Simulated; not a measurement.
# BaAg2, a composed functional: a self-consistent calculation at fixed positions

Program: an electronic-structure code (development build), plane waves with its own PAW datasets. The cell is a known structure type with other elements put in, then strained and with its atoms displaced. It was generated, and needn't be a real material.

## Input

Lengths are in Å, energies in eV and positions fractional. Keys for the starting density, mixing and convergence are left out.

```yaml
crystal:
  lattice:
    - [4.91392, -0.006312, 0.02215]
    - [-2.462426, 4.272832, -0.010628]
    - [0.018992, 0.000443, 4.234598]
  atoms:
    - { symbol: Ba, position: [0.044064, 0.039783, 0.021787] }
    - { symbol: Ag, position: [0.307963, 0.667019, 0.51791] }
    - { symbol: Ag, position: [0.639366, 0.307336, 0.507073] }
kpoints:
  mp_grid: { grid: [4, 4, 4], shift: [0.0, 0.0, 0.0] }
magnetization:
  spin_polarized: false
scf:
  occupations: { method: fermi_dirac }
  lower_state_search: "off"
hamiltonian:
  pseudopotentials: { kind: paw }
  xc: { exchange: r2scan, correlation: pbe }
basis:
  ecutwfc: 500
```

## Result

- Free energy: -21171.4412 eV per cell, -7057.1471 eV per atom (its zero depends on the PAW datasets)
- Energy extrapolated to zero smearing: -21171.4217 eV per cell
- Valence electrons: 48
- k-points at the start of the run: 36
- Spin: not polarised

Electrons near each atom are the smooth valence density's integral over a sphere (radii in Å: Ba 1.40, Ag 1.40). The spheres may overlap, only waves up to 11 Å⁻¹ are summed, and the values aren't ionic charges.

| Atom | Electrons |
|---|---|
| Ba 1 | 7.36 |
| Ag 2 | 18.08 |
| Ag 3 | 18.08 |

Long-wave Fourier components of the smooth valence density, as the integral over the cell of the density times exp(-iG·r), in electrons:

| h k l | d, Å | Re | Im |
|---|---|---|---|
| 0 1 0 | 4.270 | -7.75 | -2.42 |
| 1 -1 0 | 4.264 | -11.8 | -1.62 |
| 1 0 0 | 4.254 | -10.0 | -4.06 |
| 0 0 1 | 4.234 | -25.2 | 1.65 |
| 1 -1 1 | 3.016 | 17.0 | -0.47 |
| 1 0 1 | 3.013 | 16.7 | -0.18 |
| 0 1 1 | 3.007 | 13.2 | -1.26 |
| 0 1 -1 | 3.006 | 14.8 | 1.46 |
| 1 -1 -1 | 2.993 | 18.1 | 2.81 |
| 1 0 -1 | 2.989 | 15.0 | 2.44 |
| 1 -2 0 | 2.466 | 23.2 | 0.57 |
| 1 1 0 | 2.460 | 22.4 | 4.11 |
| 2 -1 0 | 2.457 | 22.6 | 4.64 |
| 1 -2 1 | 2.135 | -16.7 | 1.46 |

This state isn't known to be the ground state.
